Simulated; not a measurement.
# Ru6Ag2, r2SCAN: a self-consistent calculation at fixed positions

Program: an electronic-structure code (development build), plane waves with its own PAW datasets. The cell is a known structure type with other elements put in, at an estimated volume. It was generated, and needn't be a real material.

## Input

Lengths are in Å, energies in eV and positions fractional. Keys for the starting density, mixing and convergence are left out.

```yaml
crystal:
  lattice:
    - [6.01972914, 0.0, 0.0]
    - [-3.00986457, 5.21323798, 0.0]
    - [0.0, 0.0, 3.43635023]
  atoms:
    - { symbol: Ru, position: [0.3877, 0.3019, 0.25] }
    - { symbol: Ru, position: [0.0858, 0.3877, 0.75] }
    - { symbol: Ru, position: [0.6981, 0.0858, 0.25] }
    - { symbol: Ru, position: [0.6123, 0.6981, 0.75] }
    - { symbol: Ru, position: [0.9142, 0.6123, 0.25] }
    - { symbol: Ru, position: [0.3019, 0.9142, 0.75] }
    - { symbol: Ag, position: [0.3333, 0.6667, 0.25] }
    - { symbol: Ag, position: [0.6666, 0.3333, 0.75] }
kpoints:
  mp_grid: { grid: [4, 4, 5], shift: [0.0, 0.0, 0.5] }
magnetization:
  spin_polarized: false
scf:
  occupations: { method: fermi_dirac }
  lower_state_search: "off"
hamiltonian:
  pseudopotentials: { kind: paw }
  xc: r2scan
basis:
  ecutwfc: 500
```

## Result

- Free energy: -50535.1699 eV per cell, -6316.8962 eV per atom (its zero depends on the PAW datasets)
- Energy extrapolated to zero smearing: -50535.0072 eV per cell
- Valence electrons: 134
- k-points at the start of the run: 30
- Spin: not polarised

Electrons near each atom are the smooth valence density's integral over a sphere (radii in Å: Ru 1.40, Ag 1.40). The spheres may overlap, only waves up to 11 Å⁻¹ are summed, and the values aren't ionic charges.

| Atom | Electrons |
|---|---|
| Ru 1 | 15.67 |
| Ru 2 | 15.67 |
| Ru 3 | 15.68 |
| Ru 4 | 15.67 |
| Ru 5 | 15.67 |
| Ru 6 | 15.68 |
| Ag 7 | 19.83 |
| Ag 8 | 19.83 |

Long-wave Fourier components of the smooth valence density, as its integral over the cell times exp(-iG·r), in electrons:

| h k l | d, Å | Re | Im |
|---|---|---|---|
| 1 0 0 | 5.213 | -22.3 | -0.01 |
| 1 -1 0 | 5.213 | -22.3 | -0.01 |
| 0 1 0 | 5.213 | -22.3 | 0.00 |
| 2 -1 0 | 3.010 | 3.04 | 0.02 |
| 1 1 0 | 3.010 | 3.04 | 0.01 |
| 1 -2 0 | 3.010 | 3.04 | 0.01 |
| 1 0 1 | 2.869 | -5.91 | -0.01 |
| 1 0 -1 | 2.869 | 5.91 | 0.01 |
| 1 -1 1 | 2.869 | 5.91 | 0.01 |
| 1 -1 -1 | 2.869 | -5.91 | -0.01 |
| 0 1 1 | 2.869 | 5.92 | 0.00 |
| 0 1 -1 | 2.869 | -5.92 | 0.00 |
| 2 0 0 | 2.607 | -13.7 | -0.01 |
| 2 -2 0 | 2.607 | -13.7 | -0.01 |

This state isn't known to be the ground state.
